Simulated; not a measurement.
# Sc4P4O15, BLYP: a self-consistent calculation at fixed positions

Program: an electronic-structure code (development build), plane waves with its own PAW datasets. The cell is a crystal's, with a point defect. It was generated, and needn't be a real material.

## Input

Lengths are in Å, energies in eV and positions fractional. Keys for the starting density, mixing and convergence are left out.

```yaml
crystal:
  lattice:
    - [-6.641016, -0.046842, 5.740122]
    - [3.319688, -3.300392, 2.895711]
    - [3.333702, 3.281576, 2.858454]
  atoms:
    - { symbol: Sc, position: [0.062698, 0.308452, 0.816598] }
    - { symbol: Sc, position: [0.561109, 0.824406, 0.319302] }
    - { symbol: Sc, position: [0.432436, 0.188678, 0.678201] }
    - { symbol: Sc, position: [0.937317, 0.686332, 0.183706] }
    - { symbol: P, position: [0.188546, 0.942465, 0.430711] }
    - { symbol: P, position: [0.690406, 0.435601, 0.94045] }
    - { symbol: P, position: [0.312716, 0.558856, 0.074564] }
    - { symbol: P, position: [0.816516, 0.063854, 0.557503] }
    - { symbol: O, position: [0.099665, 0.03829, 0.15889] }
    - { symbol: O, position: [0.602784, 0.536619, 0.673873] }
    - { symbol: O, position: [0.128724, 0.57176, 0.07001] }
    - { symbol: O, position: [0.640613, 0.068589, 0.560947] }
    - { symbol: O, position: [0.104355, 0.681363, 0.52351] }
    - { symbol: O, position: [0.604945, 0.177905, 0.0471] }
    - { symbol: O, position: [0.314979, 0.387849, 0.891062] }
    - { symbol: O, position: [0.818649, 0.881641, 0.382675] }
    - { symbol: O, position: [0.392861, 0.463985, 0.31313] }
    - { symbol: O, position: [0.891322, 0.96589, 0.823145] }
    - { symbol: O, position: [0.179691, 0.101644, 0.61915] }
    - { symbol: O, position: [0.403345, 0.826008, 0.970642] }
    - { symbol: O, position: [0.895713, 0.322201, 0.468348] }
    - { symbol: O, position: [0.359997, 0.928188, 0.413185] }
    - { symbol: O, position: [0.866208, 0.426049, 0.923319] }
kpoints:
  mp_grid: { grid: [2, 4, 4], shift: [0.5, 0.0, 0.5] }
magnetization:
  spin_polarized: false
scf:
  occupations: { method: fermi_dirac }
  lower_state_search: "off"
hamiltonian:
  pseudopotentials: { kind: paw }
  xc: blyp
basis:
  ecutwfc: 420
```

## Result

- Free energy: -20172.9000 eV per cell, -877.0826 eV per atom (its zero depends on the PAW datasets)
- Energy extrapolated to zero smearing: -20172.9000 eV per cell
- Valence electrons: 154
- k-points at the start of the run: 16
- Spin: not polarised

Electrons near each atom are the smooth valence density's integral over a sphere (radii in Å: Sc 1.40, P 1.39, O 0.95). The spheres may overlap, only waves up to 11 Å⁻¹ are summed, and the values aren't ionic charges.

| Atom | Electrons |
|---|---|
| Sc 1 | 9.85 |
| Sc 2 | 9.80 |
| Sc 3 | 9.63 |
| Sc 4 | 9.77 |
| P 5 | 9.74 |
| P 6 | 8.33 |
| P 7 | 9.91 |
| P 8 | 10.07 |
| O 9 | 5.94 |
| O 10 | 5.93 |
| O 11 | 5.88 |
| O 12 | 5.95 |
| O 13 | 5.97 |
| O 14 | 5.95 |
| O 15 | 5.92 |
| O 16 | 5.91 |
| O 17 | 6.11 |
| O 18 | 6.00 |
| O 19 | 5.94 |
| O 20 | 5.90 |
| O 21 | 6.00 |
| O 22 | 5.96 |
| O 23 | 5.92 |

Long-wave Fourier components of the smooth valence density, as its integral over the cell times exp(-iG·r), in electrons:

| h k l | d, Å | Re | Im |
|---|---|---|---|
| 1 0 0 | 8.685 | 3.23 | -5.08 |
| 0 1 0 | 5.264 | 5.11 | -3.79 |
| 0 0 1 | 5.235 | -3.42 | 1.63 |
| 1 0 -1 | 4.687 | 6.30 | -3.91 |
| 1 -1 0 | 4.667 | -4.90 | 2.37 |
| 1 1 0 | 4.354 | -7.65 | 4.70 |
| 0 1 1 | 4.352 | 8.54 | -6.09 |
| 2 0 0 | 4.343 | 12.4 | 4.31 |
| 1 0 1 | 4.305 | 7.84 | -4.05 |
| 1 -1 -1 | 4.138 | -3.57 | -3.25 |
| 1 1 1 | 3.683 | 5.88 | 2.41 |
| 2 0 -1 | 3.512 | 0.82 | 5.11 |
| 2 -1 0 | 3.487 | -0.48 | -5.79 |
| 2 -1 -1 | 3.324 | 49.9 | -2.14 |

This state isn't known to be the ground state.
